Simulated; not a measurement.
# SeBr, PBE: a self-consistent calculation at fixed positions

Program: an electronic-structure code (development build), plane waves with its own PAW datasets. The cell is a crystal's, with a point defect. It was generated, and needn't be a real material.

## Input

Lengths are in Å, energies in eV and positions fractional. Keys for the starting density, mixing and convergence are left out.

```yaml
crystal:
  lattice:
    - [0.041453, 3.10858, 3.13241]
    - [3.128186, 0.028404, 3.145458]
    - [3.163746, 3.15719, -0.007157]
  atoms:
    - { symbol: Se, position: [0.012972, 0.969597, 0.002326] }
    - { symbol: Br, position: [0.506158, 0.442662, 0.401966] }
kpoints:
  mp_grid: { grid: [5, 5, 5], shift: [0.0, 0.0, 0.0] }
magnetization:
  spin_polarized: false
scf:
  occupations: { method: gaussian, width: 0.0253 }
  lower_state_search: "off"
hamiltonian:
  pseudopotentials: { kind: paw }
  xc: pbe
basis:
  ecutwfc: 420
```

## Result

- Free energy: -8250.8543 eV per cell, -4125.4271 eV per atom (its zero depends on the PAW datasets)
- Energy extrapolated to zero smearing: -8250.8537 eV per cell
- Valence electrons: 23
- k-points at the start of the run: 63
- Spin: not polarised

Electrons near each atom are the smooth valence density's integral over a sphere (radii in Å: Se 1.40, Br 1.40). The spheres may overlap, only waves up to 11 Å⁻¹ are summed, and the values aren't ionic charges.

| Atom | Electrons |
|---|---|
| Se 1 | 14.58 |
| Br 2 | 5.83 |

Long-wave Fourier components of the smooth valence density, as its integral over the cell times exp(-iG·r), in electrons:

| h k l | d, Å | Re | Im |
|---|---|---|---|
| 0 0 1 | 3.648 | 8.97 | -2.33 |
| 1 1 1 | 3.637 | 9.72 | -1.84 |
| 0 1 0 | 3.593 | 8.32 | 0.98 |
| 1 0 0 | 3.573 | 8.26 | -0.82 |
| 1 1 0 | 3.143 | 13.8 | 2.15 |
| 0 1 1 | 3.124 | 12.6 | 4.42 |
| 1 0 1 | 3.118 | 13.5 | 0.56 |
| 1 1 2 | 2.235 | 8.56 | 1.89 |
| 0 1 -1 | 2.220 | 9.55 | 1.44 |
| 1 2 1 | 2.218 | 8.50 | 3.56 |
| 1 0 -1 | 2.213 | 9.49 | -1.31 |
| 2 1 1 | 2.206 | 9.21 | 1.03 |
| 1 -1 0 | 2.180 | 9.31 | -2.76 |
| 1 1 -1 | 1.899 | 6.79 | 1.10 |

This state isn't known to be the ground state.
